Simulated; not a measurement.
# ClBi2O4Yb, PBE +U: a self-consistent calculation at fixed positions

Program: an electronic-structure code (development build), plane waves with its own PAW datasets. The cell matches entry 1526506 of the Crystallography Open Database, at 1.010 times its volume per atom.

## Input

Lengths are in Å, energies in eV and positions fractional. Keys for the starting density, mixing and convergence are left out.

```yaml
crystal:
  lattice:
    - [3.840066, 0.0, 0.0]
    - [0.0, 3.840066, 0.0]
    - [0.0, 0.0, 8.886003]
  atoms:
    - { symbol: Cl, position: [0.0, 0.0, 0.5] }
    - { symbol: Bi, position: [0.5, 0.5, 0.7194] }
    - { symbol: Bi, position: [0.5, 0.5, 0.2806] }
    - { symbol: O, position: [0.5, 0.0, 0.847] }
    - { symbol: O, position: [0.0, 0.5, 0.847] }
    - { symbol: O, position: [0.5, 0.0, 0.153] }
    - { symbol: O, position: [0.0, 0.5, 0.153] }
    - { symbol: Yb, position: [0.0, 0.0, 0.0] }
kpoints:
  mp_grid: { grid: [5, 5, 2], shift: [0.5, 0.5, 0.5] }
magnetization:
  spin_polarized: true
scf:
  occupations: { method: fermi_dirac }
hamiltonian:
  pseudopotentials: { kind: paw }
  xc: pbe
  hubbard:
    projectors: all-electron-ortho-atomic
    sites: [{ species: Yb, l: f, u_eff: 3.38 }]
    double_counting: amf
basis:
  ecutwfc: 420
```

## Result

- Free energy: -41943.1119 eV per cell, -5242.8890 eV per atom (its zero depends on the PAW datasets)
- Energy extrapolated to zero smearing: -41943.1119 eV per cell
- Valence electrons: 85
- k-points at the start of the run: 6
- Spin: collinear
- Total spin moment of the cell: about 1.0 μB

Electrons near each atom are the smooth valence density's integral over a sphere (radii in Å: Cl 1.28, Bi 1.40, O 0.95, Yb 1.40). The spheres may overlap, only waves up to 11 Å⁻¹ are summed, and the values aren't ionic charges. The spin moments are the program's own, from other spheres that don't overlap.

| Atom | Electrons | Spin moment, μB |
|---|---|---|
| Cl 1 | 6.19 | 0.00 |
| Bi 2 | 12.74 | 0.00 |
| Bi 3 | 12.74 | 0.00 |
| O 4 | 5.71 | 0.01 |
| O 5 | 5.71 | 0.01 |
| O 6 | 5.71 | 0.01 |
| O 7 | 5.71 | 0.01 |
| Yb 8 | 21.97 | 0.96 |

Eigenvalues of the Hubbard occupation matrices (spin up; spin down):

- Yb 8 4f: 1.00 1.00 1.00 1.00 1.00 1.00 1.00; 0.05 1.00 1.00 1.00 1.00 1.00 1.00

Long-wave Fourier components of the smooth valence density, as its integral over the cell times exp(-iG·r), in electrons:

| h k l | d, Å | Re | Im |
|---|---|---|---|
| 0 0 1 | 8.886 | 24.3 | 0.00 |
| 0 0 2 | 4.443 | -2.47 | 0.00 |
| 0 1 0 | 3.840 | 3.77 | 0.00 |
| 1 0 0 | 3.840 | 3.77 | 0.00 |
| 0 1 1 | 3.525 | 17.1 | 0.00 |
| 0 1 -1 | 3.525 | 17.1 | 0.00 |
| 1 0 1 | 3.525 | 17.1 | 0.00 |
| 1 0 -1 | 3.525 | 17.1 | 0.00 |
| 0 0 3 | 2.962 | 3.79 | 0.00 |
| 0 1 2 | 2.905 | 33.3 | 0.00 |
| 0 1 -2 | 2.905 | 33.3 | 0.00 |
| 1 0 2 | 2.905 | 33.3 | 0.00 |
| 1 0 -2 | 2.905 | 33.3 | 0.00 |
| 1 1 0 | 2.715 | 15.4 | 0.00 |

This state isn't known to be the ground state.
